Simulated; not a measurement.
# Pd4Cd4, r2SCAN: a self-consistent calculation at fixed positions

Program: an electronic-structure code (development build), plane waves with its own PAW datasets. The cell is a known structure type with other elements put in, at an estimated volume. It was generated, and needn't be a real material.

## Input

Lengths are in Å, energies in eV and positions fractional. Keys for the starting density, mixing and convergence are left out.

```yaml
crystal:
  lattice:
    - [5.191669, 0.0, 0.0]
    - [0.0, 5.191669, 0.0]
    - [0.0, 0.0, 5.191669]
  atoms:
    - { symbol: Pd, position: [0.3924, 0.3924, 0.3924] }
    - { symbol: Pd, position: [0.1076, 0.6076, 0.8924] }
    - { symbol: Pd, position: [0.8924, 0.1076, 0.6076] }
    - { symbol: Pd, position: [0.6076, 0.8924, 0.1076] }
    - { symbol: Cd, position: [0.09295, 0.09295, 0.09295] }
    - { symbol: Cd, position: [0.40705, 0.90705, 0.59295] }
    - { symbol: Cd, position: [0.59295, 0.40705, 0.90705] }
    - { symbol: Cd, position: [0.90705, 0.59295, 0.40705] }
kpoints:
  mp_grid: { grid: [4, 4, 4], shift: [0.5, 0.5, 0.5] }
magnetization:
  spin_polarized: false
scf:
  occupations: { method: gaussian, width: 0.0273 }
  lower_state_search: "off"
hamiltonian:
  pseudopotentials: { kind: paw }
  xc: r2scan
basis:
  ecutwfc: 500
```

## Result

- Free energy: -61018.5339 eV per cell, -7627.3167 eV per atom (its zero depends on the PAW datasets)
- Energy extrapolated to zero smearing: -61018.5313 eV per cell
- Valence electrons: 152
- k-points at the start of the run: 4
- Spin: not polarised

Electrons near each atom are the smooth valence density's integral over a sphere (radii in Å: Pd 1.40, Cd 1.40). The spheres may overlap, only waves up to 11 Å⁻¹ are summed, and the values aren't ionic charges.

| Atom | Electrons |
|---|---|
| Pd 1 | 17.31 |
| Pd 2 | 17.31 |
| Pd 3 | 17.31 |
| Pd 4 | 17.31 |
| Cd 5 | 18.87 |
| Cd 6 | 18.87 |
| Cd 7 | 18.87 |
| Cd 8 | 18.87 |

Long-wave Fourier components of the smooth valence density, as the integral over the cell of the density times exp(-iG·r), in electrons:

| h k l | d, Å | Re | Im |
|---|---|---|---|
| 0 1 1 | 3.671 | 0.00 | -1.65 |
| 0 1 -1 | 3.671 | 0.00 | -1.65 |
| 1 0 1 | 3.671 | 0.00 | -1.65 |
| 1 0 -1 | 3.671 | 0.00 | 1.65 |
| 1 1 0 | 3.671 | 0.00 | -1.65 |
| 1 -1 0 | 3.671 | 0.00 | -1.65 |
| 1 1 1 | 2.997 | 9.11 | 20.5 |
| 1 1 -1 | 2.997 | 9.11 | -20.5 |
| 1 -1 1 | 2.997 | 9.11 | -20.5 |
| 1 -1 -1 | 2.997 | 9.11 | 20.5 |
| 0 0 2 | 2.596 | 27.8 | 0.00 |
| 0 2 0 | 2.596 | 27.8 | 0.00 |
| 2 0 0 | 2.596 | 27.8 | 0.00 |
| 0 1 2 | 2.322 | 0.00 | -61.1 |

This state isn't known to be the ground state.
